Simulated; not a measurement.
# Cr2Na4Cu8, r2SCAN: a self-consistent calculation at fixed positions

Program: an electronic-structure code (development build), plane waves with its own PAW datasets. The cell is a known structure type with other elements put in, at an estimated volume. It was generated, and needn't be a real material.

## Input

Lengths are in Å, energies in eV and positions fractional. Keys for the starting density, mixing and convergence are left out.

```yaml
crystal:
  lattice:
    - [3.458437, 0.0, 0.0]
    - [0.0, 9.863983, 0.0]
    - [-0.290961, 0.0, 5.844625]
  atoms:
    - { symbol: Cr, position: [0.0, 0.0, 0.0] }
    - { symbol: Cr, position: [0.0, 0.5, 0.5] }
    - { symbol: Na, position: [0.5128, 0.1826, 0.4272] }
    - { symbol: Na, position: [0.4872, 0.6826, 0.0728] }
    - { symbol: Na, position: [0.4872, 0.8174, 0.5728] }
    - { symbol: Na, position: [0.5128, 0.3174, 0.9272] }
    - { symbol: Cu, position: [0.5627, 0.4507, 0.2619] }
    - { symbol: Cu, position: [0.4373, 0.9507, 0.2381] }
    - { symbol: Cu, position: [0.4373, 0.5493, 0.7381] }
    - { symbol: Cu, position: [0.5627, 0.0493, 0.7619] }
    - { symbol: Cu, position: [0.0061, 0.1922, 0.1367] }
    - { symbol: Cu, position: [0.9939, 0.6922, 0.3633] }
    - { symbol: Cu, position: [0.9939, 0.8078, 0.8633] }
    - { symbol: Cu, position: [0.0061, 0.3078, 0.6367] }
kpoints:
  mp_grid: { grid: [5, 2, 3], shift: [0.0, 0.5, 0.5] }
magnetization:
  spin_polarized: false
scf:
  occupations: { method: fermi_dirac }
  lower_state_search: "off"
hamiltonian:
  pseudopotentials: { kind: paw }
  xc: r2scan
basis:
  ecutwfc: 500
```

## Result

- Free energy: -65749.5539 eV per cell, -4696.3967 eV per atom (its zero depends on the PAW datasets)
- Energy extrapolated to zero smearing: -65749.3944 eV per cell
- Valence electrons: 216
- k-points at the start of the run: 8
- Spin: not polarised

Electrons near each atom are the smooth valence density's integral over a sphere (radii in Å: Cr 1.40, Na 1.40, Cu 1.40). The spheres may overlap, only waves up to 11 Å⁻¹ are summed, and the values aren't ionic charges.

| Atom | Electrons |
|---|---|
| Cr 1 | 14.48 |
| Cr 2 | 14.48 |
| Na 3 | 8.85 |
| Na 4 | 8.85 |
| Na 5 | 8.85 |
| Na 6 | 8.85 |
| Cu 7 | 18.78 |
| Cu 8 | 18.78 |
| Cu 9 | 18.78 |
| Cu 10 | 18.78 |
| Cu 11 | 18.78 |
| Cu 12 | 18.78 |
| Cu 13 | 18.78 |
| Cu 14 | 18.78 |

Long-wave Fourier components of the smooth valence density, as its integral over the cell times exp(-iG·r), in electrons:

| h k l | d, Å | Re | Im |
|---|---|---|---|
| 0 1 1 | 5.028 | 33.2 | 0.00 |
| 0 1 -1 | 5.028 | 33.2 | 0.00 |
| 0 2 0 | 4.932 | 7.64 | 0.00 |
| 0 2 1 | 3.769 | -4.84 | 0.00 |
| 0 2 -1 | 3.769 | 4.84 | 0.00 |
| 1 0 0 | 3.454 | -2.68 | 0.00 |
| 1 1 0 | 3.260 | 6.96 | 0.00 |
| 1 -1 0 | 3.260 | -6.96 | 0.00 |
| 0 0 2 | 2.922 | -31.0 | 0.00 |
| 1 1 -1 | 2.906 | 58.5 | 0.00 |
| 1 -1 -1 | 2.906 | 58.5 | 0.00 |
| 0 3 1 | 2.866 | 9.76 | 0.00 |
| 0 3 -1 | 2.866 | 9.76 | 0.00 |
| 1 2 0 | 2.829 | -49.8 | 0.00 |

This state isn't known to be the ground state.
